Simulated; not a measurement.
# F6Be3, r2SCAN0: a self-consistent calculation at fixed positions

Program: an electronic-structure code (development build), plane waves with its own PAW datasets. The cell is strained, with displaced atoms. It was generated, and needn't be a real material.

## Input

Lengths are in Å, energies in eV and positions fractional. Keys for the starting density, mixing and convergence are left out.

```yaml
crystal:
  lattice:
    - [2.320025, 4.010825, -0.013961]
    - [-2.32374, 4.01297, 0.011147]
    - [-0.027484, -0.001778, 5.161024]
  atoms:
    - { symbol: F, position: [0.448908, 0.819509, 0.210521] }
    - { symbol: F, position: [0.772676, 0.341386, 0.558764] }
    - { symbol: F, position: [0.890182, 0.737163, 0.888951] }
    - { symbol: F, position: [0.277504, 0.135095, 0.779089] }
    - { symbol: F, position: [0.15294, 0.61411, 0.401527] }
    - { symbol: F, position: [0.57209, 0.260341, 0.082374] }
    - { symbol: Be, position: [0.484629, 0.495586, 0.379271] }
    - { symbol: Be, position: [0.024346, 0.425486, 0.638445] }
    - { symbol: Be, position: [0.52727, 0.986062, 0.039091] }
kpoints:
  mp_grid: { grid: [3, 3, 2], shift: [0, 0, 0] }
magnetization:
  spin_polarized: false
scf:
  occupations: { method: methfessel_paxton, width: 0.2471 }
hamiltonian:
  pseudopotentials: { kind: paw }
  xc: r2scan0
basis:
  ecutwfc: 500
```

## Result

The hybrid ran on the mesh above. Its free energy and density were then corrected to a 5×5×4 mesh, by adding the change that an r2SCAN run showed between the two meshes.

- Free energy: -5147.6339 eV per cell, -571.9593 eV per atom (its zero depends on the PAW datasets)
- Valence electrons: 48
- k-points at the start of the run: 10
- Spin: not polarised

Electrons near each atom are the smooth valence density's integral over a sphere (radii in Å: F 0.96, Be 1.31). The spheres may overlap, only waves up to 11 Å⁻¹ are summed, and the values aren't ionic charges.

| Atom | Electrons |
|---|---|
| F 1 | 6.93 |
| F 2 | 6.91 |
| F 3 | 6.79 |
| F 4 | 6.88 |
| F 5 | 6.89 |
| F 6 | 6.88 |
| Be 7 | 6.09 |
| Be 8 | 5.18 |
| Be 9 | 7.05 |

Long-wave Fourier components of the smooth valence density, as its integral over the cell times exp(-iG·r), in electrons:

| h k l | d, Å | Re | Im |
|---|---|---|---|
| 0 0 1 | 5.161 | 1.89 | -0.50 |
| 0 1 0 | 4.021 | -2.81 | -0.42 |
| 1 0 0 | 4.017 | -4.04 | -0.40 |
| 1 1 0 | 4.012 | -2.65 | 2.56 |
| 0 1 1 | 3.186 | 14.9 | 4.02 |
| 1 0 -1 | 3.185 | -4.39 | -6.67 |
| 1 1 -1 | 3.168 | -8.74 | 12.0 |
| 1 1 1 | 3.166 | -4.62 | -2.93 |
| 0 1 -1 | 3.158 | 1.23 | -1.04 |
| 1 0 1 | 3.155 | -8.39 | 11.1 |
| 0 0 2 | 2.580 | -0.15 | 1.24 |
| 1 -1 0 | 2.322 | -8.29 | -8.98 |
| 1 2 0 | 2.319 | -7.78 | -11.5 |
| 2 1 0 | 2.317 | -3.53 | 11.9 |

This state isn't known to be the ground state.
